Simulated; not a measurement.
# Ge4Cd2, r2SCAN: a self-consistent calculation at fixed positions

Program: an electronic-structure code (development build), plane waves with its own PAW datasets. The cell is a crystal's, with a point defect. It was generated, and needn't be a real material.

## Input

Lengths are in Å, energies in eV and positions fractional. Keys for the starting density, mixing and convergence are left out.

```yaml
crystal:
  lattice:
    - [5.62311, 0.025693, 0.053623]
    - [0.029389, 6.414232, -0.011939]
    - [0.029853, -0.005811, 3.125763]
  atoms:
    - { symbol: Ge, position: [0.986163, 0.968856, 0.986109] }
    - { symbol: Cd, position: [0.512089, 0.524035, 0.489946] }
    - { symbol: Cd, position: [0.170271, 0.366333, 0.998288] }
    - { symbol: Ge, position: [0.847544, 0.609215, 0.992357] }
    - { symbol: Ge, position: [0.687153, 0.143322, 0.543719] }
    - { symbol: Ge, position: [0.330366, 0.866912, 0.479519] }
kpoints:
  mp_grid: { grid: [3, 3, 6], shift: [0.0, 0.5, 0.0] }
magnetization:
  spin_polarized: false
scf:
  occupations: { method: fermi_dirac }
  lower_state_search: "off"
hamiltonian:
  pseudopotentials: { kind: paw }
  xc: r2scan
basis:
  ecutwfc: 500
```

## Result

- Free energy: -33744.4105 eV per cell, -5624.0684 eV per atom (its zero depends on the PAW datasets)
- Energy extrapolated to zero smearing: -33744.3789 eV per cell
- Valence electrons: 96
- k-points at the start of the run: 28
- Spin: not polarised

Electrons near each atom are the smooth valence density's integral over a sphere (radii in Å: Ge 1.40, Cd 1.40). The spheres may overlap, only waves up to 11 Å⁻¹ are summed, and the values aren't ionic charges.

| Atom | Electrons |
|---|---|
| Ge 1 | 13.20 |
| Cd 2 | 19.24 |
| Cd 3 | 18.94 |
| Ge 4 | 13.17 |
| Ge 5 | 12.92 |
| Ge 6 | 13.00 |

Long-wave Fourier components of the smooth valence density, as its integral over the cell times exp(-iG·r), in electrons:

| h k l | d, Å | Re | Im |
|---|---|---|---|
| 0 1 0 | 6.414 | -11.0 | -0.75 |
| 1 0 0 | 5.622 | -0.39 | -2.32 |
| 1 1 0 | 4.247 | 9.16 | -0.62 |
| 1 -1 0 | 4.209 | 11.5 | 4.31 |
| 0 2 0 | 3.207 | 19.9 | 3.96 |
| 0 0 1 | 3.125 | 0.43 | 2.04 |
| 0 1 -1 | 2.814 | -8.43 | -5.56 |
| 2 0 0 | 2.811 | 0.34 | -1.11 |
| 0 1 1 | 2.805 | -3.13 | -1.69 |
| 1 2 0 | 2.797 | 33.0 | 10.4 |
| 1 -2 0 | 2.775 | -36.6 | -3.95 |
| 1 0 1 | 2.754 | 37.3 | -2.39 |
| 1 0 -1 | 2.710 | 44.0 | -5.36 |
| 2 1 0 | 2.583 | -26.7 | 12.5 |

This state isn't known to be the ground state.
